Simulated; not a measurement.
# Bi2As2Sr, PBE: a self-consistent calculation at fixed positions

Program: an electronic-structure code (development build), plane waves with its own PAW datasets. The cell is a known structure type with other elements put in, then strained and with its atoms displaced. It was generated, and needn't be a real material.

## Input

Lengths are in Å, energies in eV and positions fractional. Keys for the starting density, mixing and convergence are left out.

```yaml
crystal:
  lattice:
    - [2.276405, 3.895419, -0.058817]
    - [-2.146532, 3.820437, -0.014263]
    - [-0.137712, -2.661368, 9.177634]
  atoms:
    - { symbol: Bi, position: [0.001624, 0.027095, 0.998996] }
    - { symbol: Bi, position: [0.464847, 0.647607, 0.753045] }
    - { symbol: As, position: [0.488993, 0.365712, 0.131329] }
    - { symbol: As, position: [0.183989, 0.151616, 0.600124] }
    - { symbol: Sr, position: [0.832015, 0.724999, 0.353585] }
kpoints:
  mp_grid: { grid: [5, 5, 2], shift: [0.5, 0.5, 0.5] }
magnetization:
  spin_polarized: false
scf:
  occupations: { method: fermi_dirac, width: 0.0235 }
  lower_state_search: "off"
hamiltonian:
  pseudopotentials: { kind: paw }
  xc: pbe
basis:
  ecutwfc: 420
```

## Result

- Free energy: -38050.1689 eV per cell, -7610.0338 eV per atom (its zero depends on the PAW datasets)
- Energy extrapolated to zero smearing: -38050.1658 eV per cell
- Valence electrons: 70
- k-points at the start of the run: 25
- Spin: not polarised

Electrons near each atom are the smooth valence density's integral over a sphere (radii in Å: Bi 1.40, As 1.40, Sr 1.40). The spheres may overlap, only waves up to 11 Å⁻¹ are summed, and the values aren't ionic charges.

| Atom | Electrons |
|---|---|
| Bi 1 | 12.86 |
| Bi 2 | 12.83 |
| As 3 | 14.12 |
| As 4 | 14.03 |
| Sr 5 | 8.00 |

Long-wave Fourier components of the smooth valence density, as its integral over the cell times exp(-iG·r), in electrons:

| h k l | d, Å | Re | Im |
|---|---|---|---|
| 0 0 1 | 9.151 | 6.82 | 4.73 |
| 0 0 2 | 4.575 | 1.06 | -17.3 |
| 1 0 0 | 3.839 | -3.75 | -8.49 |
| 1 1 -1 | 3.828 | 2.12 | 7.95 |
| 1 0 -1 | 3.771 | -15.5 | 5.22 |
| 0 1 0 | 3.749 | 1.83 | -6.15 |
| 1 1 0 | 3.694 | 12.5 | -6.75 |
| 0 1 -1 | 3.638 | 3.23 | -7.54 |
| 1 1 -2 | 3.389 | 2.88 | 5.78 |
| 1 0 1 | 3.347 | 7.02 | 4.58 |
| 0 1 1 | 3.323 | -4.62 | 1.63 |
| 1 0 -2 | 3.216 | 32.2 | -11.0 |
| 1 1 1 | 3.128 | 37.3 | 12.2 |
| 0 1 -2 | 3.103 | 36.1 | -11.4 |

This state isn't known to be the ground state.
